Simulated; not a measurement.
# Ca2Pt2O6, a composed functional: a self-consistent calculation at fixed positions

Program: an electronic-structure code (development build), plane waves with its own PAW datasets. The cell matches entry 9010961 of the Crystallography Open Database, at 1.025 times its volume per atom.

## Input

Lengths are in Å, energies in eV and positions fractional. Keys for the starting density, mixing and convergence are left out.

```yaml
crystal:
  lattice:
    - [3.152374, 0.0, 0.0]
    - [1.576187, -5.001629, 0.0]
    - [0.0, 0.0, -7.412417]
  atoms:
    - { symbol: Ca, position: [0.25, 0.5, 0.75] }
    - { symbol: Ca, position: [0.75, 0.5, 0.25] }
    - { symbol: Pt, position: [0.0, 0.0, 0.0] }
    - { symbol: Pt, position: [0.0, 0.0, 0.5] }
    - { symbol: O, position: [0.9253, 0.1494, 0.75] }
    - { symbol: O, position: [0.0747, 0.8506, 0.25] }
    - { symbol: O, position: [0.623, 0.754, 0.9549] }
    - { symbol: O, position: [0.377, 0.246, 0.4549] }
    - { symbol: O, position: [0.377, 0.246, 0.0451] }
    - { symbol: O, position: [0.623, 0.754, 0.5451] }
kpoints:
  mp_grid: { grid: [6, 4, 3], shift: [0.0, 0.5, 0.0] }
magnetization:
  spin_polarized: false
scf:
  occupations: { method: fermi_dirac }
  lower_state_search: "off"
hamiltonian:
  pseudopotentials: { kind: paw }
  xc: { exchange: r2scan, correlation: pbe }
total_charge: -1
basis:
  ecutwfc: 500
```

## Result

- Free energy: -32113.9259 eV per cell, -3211.3926 eV per atom (its zero depends on the PAW datasets)
- Energy extrapolated to zero smearing: -32113.8562 eV per cell
- Valence electrons: 93
- k-points at the start of the run: 24
- Spin: not polarised

Electrons near each atom are the smooth valence density's integral over a sphere (radii in Å: Ca 1.40, Pt 1.40, O 0.95). The spheres may overlap, only waves up to 11 Å⁻¹ are summed, and the values aren't ionic charges.

| Atom | Electrons |
|---|---|
| Ca 1 | 8.59 |
| Ca 2 | 8.59 |
| Pt 3 | 17.62 |
| Pt 4 | 17.62 |
| O 5 | 5.82 |
| O 6 | 5.82 |
| O 7 | 5.78 |
| O 8 | 5.78 |
| O 9 | 5.78 |
| O 10 | 5.78 |

Long-wave Fourier components of the smooth valence density, as its integral over the cell times exp(-iG·r), in electrons:

| h k l | d, Å | Re | Im |
|---|---|---|---|
| 0 1 0 | 5.002 | 20.9 | 0.00 |
| 0 1 1 | 4.146 | 2.65 | 0.00 |
| 0 1 -1 | 4.146 | -2.65 | 0.00 |
| 0 0 2 | 3.706 | 18.8 | 0.00 |
| 1 0 0 | 3.007 | 16.5 | 0.00 |
| 1 1 0 | 3.007 | 16.5 | 0.00 |
| 0 1 2 | 2.978 | 27.4 | 0.00 |
| 0 1 -2 | 2.978 | 27.4 | 0.00 |
| 1 0 1 | 2.786 | 3.29 | 0.00 |
| 1 0 -1 | 2.786 | -3.29 | 0.00 |
| 1 1 1 | 2.786 | -3.29 | 0.00 |
| 1 1 -1 | 2.786 | 3.29 | 0.00 |
| 0 2 0 | 2.501 | 9.03 | 0.00 |
| 0 2 1 | 2.370 | 6.83 | 0.00 |

This state isn't known to be the ground state.
